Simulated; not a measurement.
# TaTe, PBE: a self-consistent calculation at fixed positions

Program: an electronic-structure code (development build), plane waves with its own PAW datasets. The cell is a known structure type with other elements put in, at an estimated volume. It was generated, and needn't be a real material.

## Input

Lengths are in Å, energies in eV and positions fractional. Keys for the starting density, mixing and convergence are left out.

```yaml
crystal:
  lattice:
    - [0.0, 2.846316, 2.846316]
    - [2.846316, 0.0, 2.846316]
    - [2.846316, 2.846316, 0.0]
  atoms:
    - { symbol: Ta, position: [0.0, 0.0, 0.0] }
    - { symbol: Te, position: [0.5, 0.5, 0.5] }
kpoints:
  mp_grid: { grid: [6, 6, 6], shift: [0.0, 0.0, 0.0] }
magnetization:
  spin_polarized: false
scf:
  occupations: { method: gaussian, width: 0.2989 }
  lower_state_search: "off"
hamiltonian:
  pseudopotentials: { kind: paw }
  xc: pbe
basis:
  ecutwfc: 420
```

## Result

- Free energy: -16910.6793 eV per cell, -8455.3396 eV per atom (its zero depends on the PAW datasets)
- Energy extrapolated to zero smearing: -16910.6136 eV per cell
- Valence electrons: 29
- k-points at the start of the run: 16
- Spin: not polarised

Electrons near each atom are the smooth valence density's integral over a sphere (radii in Å: Ta 1.40, Te 1.40). The spheres may overlap, only waves up to 11 Å⁻¹ are summed, and the values aren't ionic charges.

| Atom | Electrons |
|---|---|
| Ta 1 | 11.13 |
| Te 2 | 14.35 |

Long-wave Fourier components of the smooth valence density, as its integral over the cell times exp(-iG·r), in electrons:

| h k l | d, Å | Re | Im |
|---|---|---|---|
| 1 1 1 | 3.287 | -2.87 | 0.00 |
| 0 0 1 | 3.287 | -2.87 | 0.00 |
| 0 1 0 | 3.287 | -2.87 | 0.00 |
| 1 0 0 | 3.287 | -2.87 | 0.00 |
| 0 1 1 | 2.846 | 15.0 | 0.00 |
| 1 0 1 | 2.846 | 15.0 | 0.00 |
| 1 1 0 | 2.846 | 15.0 | 0.00 |
| 1 2 1 | 2.013 | 9.55 | 0.00 |
| 2 1 1 | 2.013 | 9.55 | 0.00 |
| 1 1 2 | 2.013 | 9.55 | 0.00 |
| 1 -1 0 | 2.013 | 9.55 | 0.00 |
| 0 1 -1 | 2.013 | 9.55 | 0.00 |
| 1 0 -1 | 2.013 | 9.55 | 0.00 |
| 0 2 1 | 1.716 | -2.34 | 0.00 |

This state isn't known to be the ground state.
